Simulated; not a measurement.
# Hf4Bi7, PBE: a self-consistent calculation at fixed positions

Program: an electronic-structure code (development build), plane waves with its own PAW datasets. The cell is a crystal's, with a point defect. It was generated, and needn't be a real material.

## Input

Lengths are in Å, energies in eV and positions fractional. Keys for the starting density, mixing and convergence are left out.

```yaml
crystal:
  lattice:
    - [4.557955, 0.023091, -0.013599]
    - [2.237022, -8.424599, -0.084812]
    - [0.026711, -0.084328, -9.282905]
  atoms:
    - { symbol: Hf, position: [0.113238, 0.804489, 0.38941] }
    - { symbol: Hf, position: [0.049402, 0.7895, 0.899436] }
    - { symbol: Hf, position: [0.924933, 0.178516, 0.125832] }
    - { symbol: Hf, position: [0.906682, 0.158899, 0.614719] }
    - { symbol: Bi, position: [0.40668, 0.159045, 0.879813] }
    - { symbol: Bi, position: [0.514028, 0.853403, 0.126841] }
    - { symbol: Bi, position: [0.533854, 0.859394, 0.620286] }
    - { symbol: Bi, position: [0.767812, 0.484393, 0.373467] }
    - { symbol: Bi, position: [0.745119, 0.4656, 0.881379] }
    - { symbol: Bi, position: [0.26444, 0.463407, 0.131793] }
    - { symbol: Bi, position: [0.281911, 0.506445, 0.596437] }
kpoints:
  mp_grid: { grid: [4, 2, 2], shift: [0.0, 0.5, 0.5] }
magnetization:
  spin_polarized: false
scf:
  occupations: { method: fermi_dirac }
  lower_state_search: "off"
hamiltonian:
  pseudopotentials: { kind: paw }
  xc: pbe
basis:
  ecutwfc: 420
```

## Result

- Free energy: -149657.1627 eV per cell, -13605.1966 eV per atom (its zero depends on the PAW datasets)
- Energy extrapolated to zero smearing: -149657.0136 eV per cell
- Valence electrons: 209
- k-points at the start of the run: 8
- Spin: not polarised

Electrons near each atom are the smooth valence density's integral over a sphere (radii in Å: Hf 1.40, Bi 1.40). The spheres may overlap, only waves up to 11 Å⁻¹ are summed, and the values aren't ionic charges.

| Atom | Electrons |
|---|---|
| Hf 1 | 23.65 |
| Hf 2 | 23.59 |
| Hf 3 | 23.63 |
| Hf 4 | 23.55 |
| Bi 5 | 12.82 |
| Bi 6 | 12.86 |
| Bi 7 | 12.85 |
| Bi 8 | 12.85 |
| Bi 9 | 12.80 |
| Bi 10 | 12.84 |
| Bi 11 | 12.83 |

Long-wave Fourier components of the smooth valence density, as its integral over the cell times exp(-iG·r), in electrons:

| h k l | d, Å | Re | Im |
|---|---|---|---|
| 0 0 1 | 9.282 | 7.90 | 3.77 |
| 0 1 0 | 8.435 | 8.51 | 7.26 |
| 0 1 1 | 6.300 | 7.56 | -3.35 |
| 0 1 -1 | 6.186 | -2.53 | -16.7 |
| 0 0 2 | 4.641 | 17.6 | -11.6 |
| 1 0 0 | 4.411 | 39.3 | -1.59 |
| 1 1 0 | 4.389 | 43.1 | -3.49 |
| 0 2 0 | 4.217 | -24.8 | 9.13 |
| 0 1 2 | 4.098 | -45.4 | -8.69 |
| 0 1 -2 | 4.035 | 47.9 | 23.3 |
| 1 0 1 | 3.986 | -6.28 | -6.96 |
| 1 1 1 | 3.984 | -23.9 | -2.42 |
| 1 0 -1 | 3.983 | 1.98 | 6.92 |
| 1 1 -1 | 3.951 | -4.47 | 11.3 |

This state isn't known to be the ground state.
